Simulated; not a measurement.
# TaP, r2SCAN: a self-consistent calculation at fixed positions

Program: an electronic-structure code (development build), plane waves with its own PAW datasets. The cell is a known structure type with other elements put in, at an estimated volume. It was generated, and needn't be a real material.

## Input

Lengths are in Å, energies in eV and positions fractional. Keys for the starting density, mixing and convergence are left out.

```yaml
crystal:
  lattice:
    - [0.0, 2.607694, 2.607694]
    - [2.607694, 0.0, 2.607694]
    - [2.607694, 2.607694, 0.0]
  atoms:
    - { symbol: Ta, position: [0.5, 0.5, 0.5] }
    - { symbol: P, position: [0.0, 0.0, 0.0] }
kpoints:
  mp_grid: { grid: [6, 6, 6], shift: [0.0, 0.0, 0.0] }
magnetization:
  spin_polarized: false
scf:
  occupations: { method: fermi_dirac }
  lower_state_search: "off"
hamiltonian:
  pseudopotentials: { kind: paw }
  xc: r2scan
basis:
  ecutwfc: 500
```

## Result

- Free energy: -10704.2637 eV per cell, -5352.1318 eV per atom (its zero depends on the PAW datasets)
- Energy extrapolated to zero smearing: -10704.2326 eV per cell
- Valence electrons: 18
- k-points at the start of the run: 16
- Spin: not polarised

Electrons near each atom are the smooth valence density's integral over a sphere (radii in Å: Ta 1.40, P 1.39). The spheres may overlap, only waves up to 11 Å⁻¹ are summed, and the values aren't ionic charges.

| Atom | Electrons |
|---|---|
| Ta 1 | 11.09 |
| P 2 | 4.95 |

Long-wave Fourier components of the smooth valence density, as the integral over the cell of the density times exp(-iG·r), in electrons:

| h k l | d, Å | Re | Im |
|---|---|---|---|
| 0 0 1 | 3.011 | -4.72 | 0.00 |
| 0 1 0 | 3.011 | -4.72 | 0.00 |
| 1 0 0 | 3.011 | -4.72 | 0.00 |
| 1 1 1 | 3.011 | -4.72 | 0.00 |
| 0 1 1 | 2.608 | 6.64 | 0.00 |
| 1 0 1 | 2.608 | 6.64 | 0.00 |
| 1 1 0 | 2.608 | 6.64 | 0.00 |
| 1 2 1 | 1.844 | 2.98 | 0.00 |
| 2 1 1 | 1.844 | 2.98 | 0.00 |
| 0 1 -1 | 1.844 | 2.98 | 0.00 |
| 1 0 -1 | 1.844 | 2.98 | 0.00 |
| 1 1 2 | 1.844 | 2.98 | 0.00 |
| 1 -1 0 | 1.844 | 2.98 | 0.00 |
| 0 1 2 | 1.573 | -2.08 | 0.00 |

This state isn't known to be the ground state.
